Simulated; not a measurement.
# Nb6In2, r2SCAN: a self-consistent calculation at fixed positions

Program: an electronic-structure code (development build), plane waves with its own PAW datasets. The cell is strained, with displaced atoms. It was generated, and needn't be a real material.

## Input

Lengths are in Å, energies in eV and positions fractional. Keys for the starting density, mixing and convergence are left out.

```yaml
crystal:
  lattice:
    - [5.352806, -0.176701, -0.047414]
    - [-0.176701, 5.256168, -0.089805]
    - [-0.047414, -0.089805, 5.30569]
  atoms:
    - { symbol: Nb, position: [0.243893, 0.028814, 0.526205] }
    - { symbol: Nb, position: [0.44936, 0.749067, 0.089794] }
    - { symbol: Nb, position: [0.707354, 0.028845, 0.448477] }
    - { symbol: Nb, position: [0.537352, 0.269426, 0.992181] }
    - { symbol: Nb, position: [0.007749, 0.563517, 0.745154] }
    - { symbol: Nb, position: [0.026455, 0.533153, 0.266589] }
    - { symbol: In, position: [0.07394, 0.054566, 0.030841] }
    - { symbol: In, position: [0.514913, 0.475297, 0.508301] }
kpoints:
  mp_grid: { grid: [4, 4, 4], shift: [0.5, 0.5, 0.0] }
magnetization:
  spin_polarized: false
scf:
  occupations: { method: fermi_dirac, width: 0.1027 }
  lower_state_search: "off"
hamiltonian:
  pseudopotentials: { kind: paw }
  xc: r2scan
basis:
  ecutwfc: 500
```

## Result

- Free energy: -38603.0445 eV per cell, -4825.3806 eV per atom (its zero depends on the PAW datasets)
- Energy extrapolated to zero smearing: -38602.9172 eV per cell
- Valence electrons: 104
- k-points at the start of the run: 32
- Spin: not polarised

Electrons near each atom are the smooth valence density's integral over a sphere (radii in Å: Nb 1.40, In 1.40). The spheres may overlap, only waves up to 11 Å⁻¹ are summed, and the values aren't ionic charges.

| Atom | Electrons |
|---|---|
| Nb 1 | 11.55 |
| Nb 2 | 11.64 |
| Nb 3 | 11.53 |
| Nb 4 | 11.45 |
| Nb 5 | 11.38 |
| Nb 6 | 11.54 |
| In 7 | 11.93 |
| In 8 | 11.98 |

Long-wave Fourier components of the smooth valence density, as its integral over the cell times exp(-iG·r), in electrons:

| h k l | d, Å | Re | Im |
|---|---|---|---|
| 1 0 0 | 5.343 | -2.83 | -7.27 |
| 0 0 1 | 5.303 | -2.54 | -8.16 |
| 0 1 0 | 5.245 | -1.09 | -2.72 |
| 1 -1 0 | 3.875 | -4.30 | -7.76 |
| 1 0 -1 | 3.801 | 1.91 | -7.16 |
| 0 1 -1 | 3.796 | -1.55 | 2.85 |
| 1 0 1 | 3.728 | 3.27 | -1.51 |
| 0 1 1 | 3.666 | 3.86 | -3.05 |
| 1 1 0 | 3.624 | 3.46 | 0.69 |
| 1 -1 1 | 3.146 | 9.12 | 2.36 |
| 1 -1 -1 | 3.111 | -9.40 | -1.14 |
| 1 1 -1 | 3.045 | 6.33 | -3.68 |
| 1 1 1 | 2.941 | 2.08 | -6.43 |
| 2 0 0 | 2.671 | 21.3 | -11.8 |

This state isn't known to be the ground state.
